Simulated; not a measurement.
# K2Zr2Cu2S6, r2SCAN: a self-consistent calculation at fixed positions

Program: an electronic-structure code (development build), plane waves with its own PAW datasets. The cell is a known structure type with other elements put in, then strained and with its atoms displaced. It was generated, and needn't be a real material.

## Input

Lengths are in Å, energies in eV and positions fractional. Keys for the starting density, mixing and convergence are left out.

```yaml
crystal:
  lattice:
    - [3.940248, -0.004581, -0.002399]
    - [1.978139, -6.860268, 0.113495]
    - [0.006217, 0.169892, -10.085117]
  atoms:
    - { symbol: K, position: [0.790815, 0.525888, 0.734457] }
    - { symbol: K, position: [0.193998, 0.489691, 0.236997] }
    - { symbol: Zr, position: [0.067295, 0.977274, 0.993804] }
    - { symbol: Zr, position: [0.029676, 0.974637, 0.49923] }
    - { symbol: Cu, position: [0.459834, 0.066308, 0.767056] }
    - { symbol: Cu, position: [0.517392, 0.91347, 0.25484] }
    - { symbol: S, position: [0.055636, 0.877763, 0.771951] }
    - { symbol: S, position: [0.924834, 0.107506, 0.246734] }
    - { symbol: S, position: [0.388745, 0.265091, 0.942572] }
    - { symbol: S, position: [0.686069, 0.740027, 0.444358] }
    - { symbol: S, position: [0.664685, 0.745259, 0.040561] }
    - { symbol: S, position: [0.45167, 0.225561, 0.576981] }
kpoints:
  mp_grid: { grid: [5, 3, 2], shift: [0.0, 0.5, 0.5] }
magnetization:
  spin_polarized: false
scf:
  occupations: { method: fermi_dirac }
  lower_state_search: "off"
hamiltonian:
  pseudopotentials: { kind: paw }
  xc: r2scan
basis:
  ecutwfc: 500
```

## Result

- Free energy: -30188.8999 eV per cell, -2515.7417 eV per atom (its zero depends on the PAW datasets)
- Energy extrapolated to zero smearing: -30188.8985 eV per cell
- Valence electrons: 116
- k-points at the start of the run: 15
- Spin: not polarised

Electrons near each atom are the smooth valence density's integral over a sphere (radii in Å: K 1.40, Zr 1.40, Cu 1.40, S 1.32). The spheres may overlap, only waves up to 11 Å⁻¹ are summed, and the values aren't ionic charges.

| Atom | Electrons |
|---|---|
| K 1 | 7.84 |
| K 2 | 7.83 |
| Zr 3 | 9.93 |
| Zr 4 | 9.77 |
| Cu 5 | 18.91 |
| Cu 6 | 18.67 |
| S 7 | 5.58 |
| S 8 | 5.41 |
| S 9 | 5.35 |
| S 10 | 5.45 |
| S 11 | 5.42 |
| S 12 | 5.40 |

Long-wave Fourier components of the smooth valence density, as its integral over the cell times exp(-iG·r), in electrons:

| h k l | d, Å | Re | Im |
|---|---|---|---|
| 0 0 1 | 10.081 | 2.68 | 1.49 |
| 0 1 0 | 6.855 | 43.8 | 6.11 |
| 0 1 -1 | 5.759 | -13.8 | -2.37 |
| 0 1 1 | 5.582 | 15.8 | 0.23 |
| 0 0 2 | 5.040 | -25.2 | 4.06 |
| 0 1 -2 | 4.128 | -5.73 | -5.93 |
| 0 1 2 | 3.997 | -8.15 | 7.48 |
| 1 1 0 | 3.789 | -24.0 | -2.85 |
| 1 0 0 | 3.785 | -16.8 | -2.91 |
| 1 1 -1 | 3.556 | 2.65 | 0.15 |
| 1 0 1 | 3.555 | -0.60 | -5.74 |
| 1 1 1 | 3.538 | -5.25 | -1.37 |
| 1 0 -1 | 3.531 | -1.55 | -3.24 |
| 0 2 0 | 3.428 | 29.1 | 4.31 |

This state isn't known to be the ground state.
